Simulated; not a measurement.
# Ti2Si4, HSE06: a self-consistent calculation at fixed positions

Program: an electronic-structure code (development build), plane waves with its own PAW datasets. The cell is strained, with displaced atoms. It was generated, and needn't be a real material.

## Input

Lengths are in Å, energies in eV and positions fractional. Keys for the starting density, mixing and convergence are left out.

```yaml
crystal:
  lattice:
    - [-4.14306, 2.39566, 0.002483]
    - [-0.000329, 2.399516, 4.279085]
    - [4.145082, 2.399143, -0.000109]
  atoms:
    - { symbol: Ti, position: [0.939345, 0.023955, 0.976091], spin: 1.0 }
    - { symbol: Ti, position: [0.74981, 0.480226, 0.293599], spin: 1.0 }
    - { symbol: Si, position: [0.666696, 0.998798, 0.361279] }
    - { symbol: Si, position: [0.360972, 0.048932, 0.645556] }
    - { symbol: Si, position: [0.123846, 0.519819, 0.967301] }
    - { symbol: Si, position: [0.442969, 0.492799, 0.582509] }
kpoints:
  mp_grid: { grid: [3, 3, 3], shift: [0, 0, 0] }
magnetization:
  spin_polarized: true
scf:
  occupations: { method: fermi_dirac }
hamiltonian:
  pseudopotentials: { kind: paw }
  xc: hse06
basis:
  ecutwfc: 420
```

## Result

The hybrid ran on the mesh above. Its free energy and density were then corrected to a 5×4×5 mesh, by adding the change that a PBE run showed between the two meshes.

- Free energy: -7544.7509 eV per cell, -1257.4585 eV per atom (its zero depends on the PAW datasets)
- Valence electrons: 40
- k-points at the start of the run: 14
- Spin: collinear, with every site's spin moment under 0.01 μB

Electrons near each atom are the smooth valence density's integral over a sphere (radii in Å: Ti 1.40, Si 1.40). The spheres may overlap, only waves up to 11 Å⁻¹ are summed, and the values aren't ionic charges.

| Atom | Electrons |
|---|---|
| Ti 1 | 11.36 |
| Ti 2 | 11.23 |
| Si 3 | 3.66 |
| Si 4 | 3.74 |
| Si 5 | 3.63 |
| Si 6 | 3.81 |

Long-wave Fourier components of the smooth valence density, as its integral over the cell times exp(-iG·r), in electrons:

| h k l | d, Å | Re | Im |
|---|---|---|---|
| 0 1 0 | 4.278 | -0.11 | -3.06 |
| 1 0 -1 | 4.144 | 1.41 | -0.44 |
| 0 1 1 | 3.736 | 7.92 | 7.88 |
| 1 1 0 | 3.735 | 7.59 | -3.79 |
| 0 0 1 | 3.735 | 4.07 | -5.60 |
| 1 0 0 | 3.731 | 5.48 | 10.1 |
| 1 1 -1 | 2.977 | 12.6 | 3.64 |
| 1 -1 -1 | 2.976 | 11.6 | 3.75 |
| 1 1 1 | 2.397 | -0.32 | 3.20 |
| 1 2 0 | 2.352 | 3.60 | 5.78 |
| 0 2 1 | 2.351 | 5.33 | -6.43 |
| 0 1 -1 | 2.350 | 7.11 | -6.64 |
| 1 -1 0 | 2.349 | 3.96 | -2.48 |
| 1 0 -2 | 2.306 | 9.33 | -5.08 |

This state isn't known to be the ground state.
